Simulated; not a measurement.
# PtPd, a composed functional: a self-consistent calculation at fixed positions

Program: an electronic-structure code (development build), plane waves with its own PAW datasets. The cell is a known structure type with other elements put in, then strained and with its atoms displaced. It was generated, and needn't be a real material.

## Input

Lengths are in Å, energies in eV and positions fractional. Keys for the starting density, mixing and convergence are left out.

```yaml
crystal:
  lattice:
    - [2.919183, 0.055229, 0.032099]
    - [0.055229, 2.807702, -0.062295]
    - [0.043944, -0.085282, 3.9989]
  atoms:
    - { symbol: Pt, position: [0.596574, 0.606625, 0.441741] }
    - { symbol: Pd, position: [0.938453, 0.02131, 0.984968] }
kpoints:
  mp_grid: { grid: [6, 6, 5], shift: [0.5, 0.5, 0.0] }
magnetization:
  spin_polarized: false
scf:
  occupations: { method: fermi_dirac }
  lower_state_search: "off"
hamiltonian:
  pseudopotentials: { kind: paw }
  xc: { exchange: { pbe: 0.68, slater: 0.32 }, correlation: lyp }
basis:
  ecutwfc: 420
```

## Result

- Free energy: -19302.1936 eV per cell, -9651.0968 eV per atom (its zero depends on the PAW datasets)
- Energy extrapolated to zero smearing: -19302.1377 eV per cell
- Valence electrons: 36
- k-points at the start of the run: 90
- Spin: not polarised

Electrons near each atom are the smooth valence density's integral over a sphere (radii in Å: Pt 1.40, Pd 1.40). The spheres may overlap, only waves up to 11 Å⁻¹ are summed, and the values aren't ionic charges.

| Atom | Electrons |
|---|---|
| Pt 1 | 16.99 |
| Pd 2 | 17.41 |

Long-wave Fourier components of the smooth valence density, as its integral over the cell times exp(-iG·r), in electrons:

| h k l | d, Å | Re | Im |
|---|---|---|---|
| 0 0 1 | 3.995 | 1.38 | -3.47 |
| 1 0 0 | 2.917 | 1.86 | 10.3 |
| 0 1 0 | 2.804 | 2.94 | 4.84 |
| 1 0 1 | 2.382 | 16.3 | 2.31 |
| 0 1 -1 | 2.344 | 13.1 | -9.09 |
| 1 0 -1 | 2.330 | 13.2 | -4.06 |
| 0 1 1 | 2.249 | 16.0 | -2.64 |
| 1 1 0 | 2.062 | 9.41 | -4.50 |
| 0 0 2 | 1.998 | 12.0 | 5.63 |
| 1 -1 0 | 1.983 | 12.6 | 4.01 |
| 1 1 -1 | 1.845 | 6.83 | 6.52 |
| 1 1 1 | 1.821 | 2.68 | 6.37 |
| 1 -1 1 | 1.810 | 0.32 | 1.42 |
| 1 -1 -1 | 1.744 | 0.68 | 3.89 |

This state isn't known to be the ground state.
